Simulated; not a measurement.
# NSnGaCe, HSE06: a self-consistent calculation at fixed positions

Program: an electronic-structure code (development build), plane waves with its own PAW datasets. The cell is a known structure type with other elements put in, at an estimated volume. It was generated, and needn't be a real material.

## Input

Lengths are in Å, energies in eV and positions fractional. Keys for the starting density, mixing and convergence are left out.

```yaml
crystal:
  lattice:
    - [2.234237, 3.869807, 0.0]
    - [-2.234237, 3.869807, 0.0]
    - [0.0, 0.0, 5.062238]
  atoms:
    - { symbol: "N", position: [0.6667, 0.6666, 0.964] }
    - { symbol: Sn, position: [0.3333, 0.3334, 0.4465] }
    - { symbol: Ga, position: [0.6667, 0.6666, 0.6164] }
    - { symbol: Ce, position: [0.0, 0.0, 0.0] }
kpoints:
  mp_grid: { grid: [3, 3, 2], shift: [0, 0, 0] }
magnetization:
  spin_polarized: false
scf:
  occupations: { method: cold, width: 0.0304 }
hamiltonian:
  pseudopotentials: { kind: paw }
  xc: hse06
basis:
  ecutwfc: 420
```

## Result

The hybrid ran on the mesh above. Its free energy and density were then corrected to a 5×5×4 mesh, by adding the change that a PBE run showed between the two meshes.

- Free energy: -16775.3182 eV per cell, -4193.8295 eV per atom (its zero depends on the PAW datasets)
- Valence electrons: 44
- k-points at the start of the run: 8
- Spin: not polarised

Electrons near each atom are the smooth valence density's integral over a sphere (radii in Å: N 1.02, Sn 1.40, Ga 1.40, Ce 1.40). The spheres may overlap, only waves up to 11 Å⁻¹ are summed, and the values aren't ionic charges.

| Atom | Electrons |
|---|---|
| N 1 | 4.87 |
| Sn 2 | 12.35 |
| Ga 3 | 12.63 |
| Ce 4 | 9.11 |

Long-wave Fourier components of the smooth valence density, as its integral over the cell times exp(-iG·r), in electrons:

| h k l | d, Å | Re | Im |
|---|---|---|---|
| 0 0 1 | 5.062 | -6.43 | 4.67 |
| 0 1 0 | 3.870 | -5.83 | 3.85 |
| 1 0 0 | 3.870 | -5.81 | 3.87 |
| 1 1 0 | 3.870 | -5.81 | -3.87 |
| 0 1 1 | 3.074 | 1.85 | 1.87 |
| 0 1 -1 | 3.074 | 18.7 | 5.95 |
| 1 0 1 | 3.074 | 1.85 | 1.87 |
| 1 0 -1 | 3.074 | 18.6 | 5.95 |
| 1 1 1 | 3.074 | 18.6 | -5.95 |
| 1 1 -1 | 3.074 | 1.85 | -1.87 |
| 0 0 2 | 2.531 | 12.3 | -2.64 |
| 1 -1 0 | 2.234 | 18.1 | 0.00 |
| 1 2 0 | 2.234 | 18.1 | 0.00 |
| 2 1 0 | 2.234 | 18.2 | 0.00 |

This state isn't known to be the ground state.
